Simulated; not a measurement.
# HoSi2, PBE +U: a self-consistent calculation at fixed positions

Program: an electronic-structure code (development build), plane waves with its own PAW datasets. The cell is a known structure type with other elements put in, then strained and with its atoms displaced. It was generated, and needn't be a real material.

## Input

Lengths are in Å, energies in eV and positions fractional. Keys for the starting density, mixing and convergence are left out.

```yaml
crystal:
  lattice:
    - [3.828642, -0.089405, -0.00676]
    - [-1.991748, 3.298764, 0.049933]
    - [-0.007161, 0.05694, 3.972586]
  atoms:
    - { symbol: Ho, position: [0.056465, 0.012539, 9.6e-05], spin: 4.0 }
    - { symbol: Si, position: [0.366425, 0.680405, 0.494038], spin: 0.0 }
    - { symbol: Si, position: [0.666196, 0.255945, 0.502527], spin: 0.0 }
kpoints:
  mp_grid: { grid: [6, 6, 5], shift: [0.0, 0.0, 0.0] }
magnetization:
  spin_polarized: true
scf:
  occupations: { method: fermi_dirac }
hamiltonian:
  pseudopotentials: { kind: paw }
  xc: pbe
  hubbard:
    projectors: all-electron-ortho-atomic
    sites: [{ species: Ho, l: f, u_eff: 5.79 }]
basis:
  ecutwfc: 420
```

## Result

- Free energy: -12589.9140 eV per cell, -4196.6380 eV per atom (its zero depends on the PAW datasets)
- Energy extrapolated to zero smearing: -12589.8899 eV per cell
- Valence electrons: 29
- k-points at the start of the run: 92
- Spin: collinear
- Total spin moment of the cell: about 4.0 μB

Electrons near each atom are the smooth valence density's integral over a sphere (radii in Å: Ho 1.40, Si 1.40). The spheres may overlap, only waves up to 11 Å⁻¹ are summed, and the values aren't ionic charges. The spin moments are the program's own, from other spheres that don't overlap.

| Atom | Electrons | Spin moment, μB |
|---|---|---|
| Ho 1 | 19.00 | 3.98 |
| Si 2 | 4.19 | -0.01 |
| Si 3 | 4.21 | -0.01 |

Eigenvalues of the Hubbard occupation matrices (spin up; spin down):

- Ho 1 4f: 1.00 1.00 1.00 1.00 1.00 1.00 1.00; 0.01 0.01 0.02 0.03 1.00 1.00 1.00

Long-wave Fourier components of the smooth valence density, as its integral over the cell times exp(-iG·r), in electrons:

| h k l | d, Å | Re | Im |
|---|---|---|---|
| 0 0 1 | 3.971 | 11.9 | -0.05 |
| 1 -1 0 | 3.367 | 12.0 | -3.35 |
| 0 1 0 | 3.250 | 13.6 | -1.25 |
| 1 0 0 | 3.231 | 11.6 | -4.74 |
| 1 -1 -1 | 2.590 | 12.4 | -3.53 |
| 0 1 1 | 2.551 | 12.0 | -0.89 |
| 1 -1 1 | 2.547 | 12.2 | -3.47 |
| 1 0 1 | 2.521 | 11.6 | -4.12 |
| 1 0 -1 | 2.492 | 11.5 | -4.07 |
| 0 1 -1 | 2.481 | 11.6 | -0.87 |
| 0 0 2 | 1.986 | 9.21 | -0.01 |
| 1 -2 0 | 1.925 | 8.51 | -1.66 |
| 2 -1 0 | 1.913 | 6.98 | -5.11 |
| 1 1 0 | 1.849 | 7.28 | -3.52 |

This state isn't known to be the ground state. An open f shell has many self-consistent states, and a run often ends in a higher one.
